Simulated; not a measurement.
# F8V4, a composed functional: a self-consistent calculation at fixed positions

Program: an electronic-structure code (development build), plane waves with its own PAW datasets. The cell is strained, with displaced atoms. It was generated, and needn't be a real material.

## Input

Lengths are in Å, energies in eV and positions fractional. Keys for the starting density, mixing and convergence are left out.

```yaml
crystal:
  lattice:
    - [4.869363, 0.009146, 0.022034]
    - [0.023986, 4.790354, 3.296353]
    - [0.005695, -4.756289, 3.245776]
  atoms:
    - { symbol: F, position: [0.320456, 0.642478, 0.346277] }
    - { symbol: F, position: [0.329804, 0.166082, 0.864758] }
    - { symbol: F, position: [0.20422, 0.1696, 0.372707] }
    - { symbol: F, position: [0.185833, 0.648996, 0.818382] }
    - { symbol: F, position: [0.70626, 0.871792, 0.155567] }
    - { symbol: F, position: [0.669859, 0.353372, 0.672436] }
    - { symbol: F, position: [0.797302, 0.342531, 0.154866] }
    - { symbol: F, position: [0.816824, 0.850957, 0.672115] }
    - { symbol: V, position: [0.978581, 0.032024, 0.004371] }
    - { symbol: V, position: [0.979008, 0.481661, 0.459357] }
    - { symbol: V, position: [0.506527, 0.464715, 0.001445] }
    - { symbol: V, position: [0.527074, 0.010669, 0.499434] }
kpoints:
  mp_grid: { grid: [4, 4, 4], shift: [0.0, 0.5, 0.0] }
magnetization:
  spin_polarized: false
scf:
  occupations: { method: cold, width: 0.0411 }
  lower_state_search: "off"
hamiltonian:
  pseudopotentials: { kind: paw }
  xc: { exchange: { b88: 0.25, slater: 0.75 }, correlation: pbe }
basis:
  ecutwfc: 420
```

## Result

- Free energy: -17751.1846 eV per cell, -1479.2654 eV per atom (its zero depends on the PAW datasets)
- Energy extrapolated to zero smearing: -17751.1834 eV per cell
- Valence electrons: 108
- k-points at the start of the run: 32
- Spin: not polarised

Electrons near each atom are the smooth valence density's integral over a sphere (radii in Å: F 0.96, V 1.40). The spheres may overlap, only waves up to 11 Å⁻¹ are summed, and the values aren't ionic charges.

| Atom | Electrons |
|---|---|
| F 1 | 6.66 |
| F 2 | 6.72 |
| F 3 | 6.68 |
| F 4 | 6.63 |
| F 5 | 6.68 |
| F 6 | 6.71 |
| F 7 | 6.81 |
| F 8 | 6.69 |
| V 9 | 12.42 |
| V 10 | 12.37 |
| V 11 | 12.69 |
| V 12 | 12.20 |

Long-wave Fourier components of the smooth valence density, as its integral over the cell times exp(-iG·r), in electrons:

| h k l | d, Å | Re | Im |
|---|---|---|---|
| 0 1 0 | 5.423 | -0.55 | -8.22 |
| 0 0 1 | 5.370 | 0.30 | -1.68 |
| 1 0 0 | 4.869 | -1.83 | 5.27 |
| 0 1 -1 | 4.773 | 2.34 | -4.99 |
| 1 1 0 | 3.640 | 0.61 | 5.66 |
| 1 0 1 | 3.617 | 0.59 | -0.57 |
| 1 -1 0 | 3.606 | 0.34 | 1.19 |
| 1 0 -1 | 3.598 | -0.95 | 3.68 |
| 1 1 -1 | 3.415 | 41.8 | -0.07 |
| 1 -1 1 | 3.402 | 41.1 | 0.93 |
| 0 1 1 | 3.271 | -0.55 | -1.64 |
| 0 2 -1 | 2.873 | -1.00 | 4.94 |
| 0 1 -2 | 2.850 | 1.77 | -3.01 |
| 1 1 1 | 2.727 | 15.1 | 3.93 |

This state isn't known to be the ground state.
